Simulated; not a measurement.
# Cs2Sm2Zn2Te6, r2SCAN: a self-consistent calculation at fixed positions

Program: an electronic-structure code (development build), plane waves with its own PAW datasets. The cell is a slab in vacuum. It was generated, and needn't be a real material.

## Input

Lengths are in Å, energies in eV and positions fractional. Keys for the starting density, mixing and convergence are left out.

```yaml
crystal:
  lattice:
    - [12.778633, 0.0, 0.0]
    - [0.789216, 8.735983, 0.0]
    - [0.0, 0.0, 12.514813]
  atoms:
    - { symbol: Cs, position: [0.296114, 0.52527, 0.094092] }
    - { symbol: Cs, position: [0.78465, 0.536408, 0.128357] }
    - { symbol: Sm, position: [0.105467, 0.116231, 0.278259] }
    - { symbol: Sm, position: [0.535993, 0.049296, 0.131806] }
    - { symbol: Zn, position: [0.291212, 0.103929, 0.03039] }
    - { symbol: Zn, position: [0.802882, 0.020968, 0.195086] }
    - { symbol: Te, position: [0.068953, 0.30383, 0.054296] }
    - { symbol: Te, position: [0.675578, 0.840736, 0.316012] }
    - { symbol: Te, position: [0.009214, 0.817027, 0.194306] }
    - { symbol: Te, position: [0.536734, 0.341596, 0.296544] }
    - { symbol: Te, position: [0.33146, 0.998207, 0.243202] }
    - { symbol: Te, position: [0.74757, 0.129661, 0.011818] }
kpoints:
  mp_grid: { grid: [2, 2, 1], shift: [0.5, 0.0, 0.0] }
magnetization:
  spin_polarized: false
scf:
  occupations: { method: cold, width: 0.1096 }
hamiltonian:
  pseudopotentials: { kind: paw }
  xc: r2scan
basis:
  ecutwfc: 500
```

## Result

- Free energy: -76502.6021 eV per cell, -6375.2168 eV per atom (its zero depends on the PAW datasets)
- Energy extrapolated to zero smearing: -76502.6048 eV per cell
- Valence electrons: 170
- k-points at the start of the run: 2
- Spin: not polarised

Electrons near each atom are the smooth valence density's integral over a sphere (radii in Å: Cs 1.40, Sm 1.40, Zn 1.40, Te 1.40). The spheres may overlap, only waves up to 11 Å⁻¹ are summed, and the values aren't ionic charges.

| Atom | Electrons |
|---|---|
| Cs 1 | 6.67 |
| Cs 2 | 6.68 |
| Sm 3 | 13.62 |
| Sm 4 | 13.57 |
| Zn 5 | 10.87 |
| Zn 6 | 10.98 |
| Te 7 | 14.03 |
| Te 8 | 14.00 |
| Te 9 | 14.03 |
| Te 10 | 13.97 |
| Te 11 | 14.14 |
| Te 12 | 14.11 |

Long-wave Fourier components of the smooth valence density, as its integral over the cell times exp(-iG·r), in electrons:

| h k l | d, Å | Re | Im |
|---|---|---|---|
| 1 0 0 | 12.727 | -2.99 | 6.18 |
| 0 0 1 | 12.515 | 60.9 | -115 |
| 1 0 1 | 8.923 | 14.7 | 2.71 |
| 1 0 -1 | 8.923 | 7.50 | -7.99 |
| 0 1 0 | 8.736 | 56.3 | -30.6 |
| 1 1 0 | 7.525 | -17.3 | 8.47 |
| 0 1 1 | 7.163 | 10.1 | -68.7 |
| 0 1 -1 | 7.163 | 22.3 | 14.6 |
| 1 -1 0 | 6.918 | 8.27 | -3.00 |
| 1 1 1 | 6.449 | -2.56 | 14.9 |
| 1 1 -1 | 6.449 | -15.7 | -4.89 |
| 2 0 0 | 6.363 | -8.38 | -18.7 |
| 0 0 2 | 6.257 | -31.0 | -35.8 |
| 1 -1 1 | 6.054 | -31.0 | -4.73 |

This state isn't known to be the ground state.
